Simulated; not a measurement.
# C3Mo2Ho2, PBE: a self-consistent calculation at fixed positions

Program: an electronic-structure code (development build), plane waves with its own PAW datasets. The cell is strained, with displaced atoms. It was generated, and needn't be a real material.

## Input

Lengths are in Å, energies in eV and positions fractional. Keys for the starting density, mixing and convergence are left out.

```yaml
crystal:
  lattice:
    - [-0.087018, 3.297271, -0.005093]
    - [5.936205, -1.80085, 0.037078]
    - [2.083441, -0.046552, -5.309285]
  atoms:
    - { symbol: C, position: [0.729783, 0.503102, 0.73041] }
    - { symbol: C, position: [0.250761, 0.515052, 0.26786] }
    - { symbol: C, position: [0.996395, 0.006311, 0.004576] }
    - { symbol: Mo, position: [0.147267, 0.303171, 0.670805] }
    - { symbol: Mo, position: [0.860431, 0.694393, 0.327348] }
    - { symbol: Ho, position: [0.397274, 0.780968, 0.836913] }
    - { symbol: Ho, position: [0.611895, 0.230842, 0.17384] }
kpoints:
  mp_grid: { grid: [6, 4, 4], shift: [0.0, 0.0, 0.5] }
magnetization:
  spin_polarized: true
scf:
  occupations: { method: fermi_dirac }
hamiltonian:
  pseudopotentials: { kind: paw }
  xc: pbe
basis:
  ecutwfc: 420
```

## Result

- Free energy: -33305.2174 eV per cell, -4757.8882 eV per atom (its zero depends on the PAW datasets)
- Energy extrapolated to zero smearing: -33305.1262 eV per cell
- Valence electrons: 82
- k-points at the start of the run: 48
- Spin: collinear
- Total spin moment of the cell: about 7.6 μB

Electrons near each atom are the smooth valence density's integral over a sphere (radii in Å: C 1.06, Mo 1.40, Ho 1.40). The spheres may overlap, only waves up to 11 Å⁻¹ are summed, and the values aren't ionic charges. The spin moments are the program's own, from other spheres that don't overlap.

| Atom | Electrons | Spin moment, μB |
|---|---|---|
| C 1 | 3.88 | -0.01 |
| C 2 | 3.98 | -0.01 |
| C 3 | 3.86 | -0.01 |
| Mo 4 | 12.96 | -0.01 |
| Mo 5 | 13.06 | -0.02 |
| Ho 6 | 19.03 | 3.76 |
| Ho 7 | 19.00 | 3.76 |

Long-wave Fourier components of the smooth valence density, as the integral over the cell of the density times exp(-iG·r), in electrons:

| h k l | d, Å | Re | Im |
|---|---|---|---|
| 0 1 0 | 5.493 | -5.52 | -0.02 |
| 0 0 1 | 5.321 | 9.41 | -0.75 |
| 0 1 1 | 4.775 | -1.14 | 1.93 |
| 0 1 -1 | 3.278 | 18.5 | -0.17 |
| 1 -1 0 | 3.199 | -9.34 | -0.29 |
| 1 0 0 | 3.113 | -9.46 | 0.41 |
| 0 2 1 | 2.903 | -20.7 | 1.86 |
| 1 -1 -1 | 2.875 | 10.9 | -0.32 |
| 0 1 2 | 2.826 | -25.7 | 1.90 |
| 1 0 1 | 2.818 | 7.70 | -0.67 |
| 0 2 0 | 2.747 | -28.2 | 0.94 |
| 0 0 2 | 2.661 | -22.1 | 0.62 |
| 1 -1 1 | 2.626 | -30.3 | 1.53 |
| 1 0 -1 | 2.572 | -29.0 | 0.61 |

This state isn't known to be the ground state. An open f shell has many self-consistent states, and a run often ends in a higher one.
